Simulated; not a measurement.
# Co2Ta2F6, PBE: a self-consistent calculation at fixed positions

Program: an electronic-structure code (development build), plane waves with its own PAW datasets. The cell is a known structure type with other elements put in, at an estimated volume. It was generated, and needn't be a real material.

## Input

Lengths are in Å, energies in eV and positions fractional. Keys for the starting density, mixing and convergence are left out.

```yaml
crystal:
  lattice:
    - [7.60687821, 0.0, 0.0]
    - [0.0, 3.80343911, 0.0]
    - [0.0, 0.0, 3.80343911]
  atoms:
    - { symbol: Co, position: [0.0, 0.0, 0.0], spin: 3.0 }
    - { symbol: Co, position: [0.5, 0.0, 0.0], spin: -3.0 }
    - { symbol: Ta, position: [0.25, 0.5, 0.5] }
    - { symbol: Ta, position: [0.75, 0.5, 0.5] }
    - { symbol: F, position: [0.0, 0.5, 0.5] }
    - { symbol: F, position: [0.5, 0.5, 0.5] }
    - { symbol: F, position: [0.25, 0.0, 0.5] }
    - { symbol: F, position: [0.75, 0.0, 0.5] }
    - { symbol: F, position: [0.25, 0.5, 0.0] }
    - { symbol: F, position: [0.75, 0.5, 0.0] }
kpoints:
  mp_grid: { grid: [3, 5, 5], shift: [0.5, 0.0, 0.0] }
magnetization:
  spin_polarized: true
  magnetic_field: 3.51
scf:
  occupations: { method: fermi_dirac }
hamiltonian:
  pseudopotentials: { kind: paw }
  xc: pbe
basis:
  ecutwfc: 420
```

## Result

- Free energy: -34954.6180 eV per cell, -3495.4618 eV per atom (its zero depends on the PAW datasets)
- Energy extrapolated to zero smearing: -34954.4461 eV per cell
- Valence electrons: 102
- k-points at the start of the run: 38 (the crystal's symmetry wasn't imposed)
- Spin: collinear
- Total spin moment of the cell: about 0.0 μB

Electrons near each atom are the smooth valence density's integral over a sphere (radii in Å: Co 1.39, Ta 1.40, F 0.96). The spheres may overlap, only waves up to 11 Å⁻¹ are summed, and the values aren't ionic charges. The spin moments are the program's own, from other spheres that don't overlap.

| Atom | Electrons | Spin moment, μB |
|---|---|---|
| Co 1 | 16.17 | 1.78 |
| Co 2 | 16.17 | -1.78 |
| Ta 3 | 12.66 | 0.00 |
| Ta 4 | 12.66 | 0.00 |
| F 5 | 6.91 | 0.03 |
| F 6 | 6.91 | -0.03 |
| F 7 | 6.91 | 0.00 |
| F 8 | 6.91 | 0.00 |
| F 9 | 6.90 | 0.00 |
| F 10 | 6.90 | 0.00 |

Long-wave Fourier components of the smooth valence density, as its integral over the cell times exp(-iG·r), in electrons:

| h k l | d, Å | Re | Im |
|---|---|---|---|
| 0 0 1 | 3.803 | -0.22 | 0.00 |
| 0 1 0 | 3.803 | -0.21 | 0.00 |
| 2 0 0 | 3.803 | -0.20 | 0.00 |
| 0 1 1 | 2.689 | 25.3 | 0.00 |
| 0 1 -1 | 2.689 | 25.3 | 0.00 |
| 2 0 1 | 2.689 | 25.2 | 0.00 |
| 2 0 -1 | 2.689 | 25.2 | 0.00 |
| 2 1 0 | 2.689 | 25.2 | 0.00 |
| 2 -1 0 | 2.689 | 25.2 | 0.00 |
| 1 1 1 | 2.536 | -0.02 | 0.00 |
| 1 1 -1 | 2.536 | -0.02 | 0.00 |
| 2 1 1 | 2.196 | 38.5 | 0.00 |
| 2 1 -1 | 2.196 | 38.5 | 0.00 |
| 2 -1 1 | 2.196 | 38.5 | 0.00 |

This state isn't known to be the ground state.
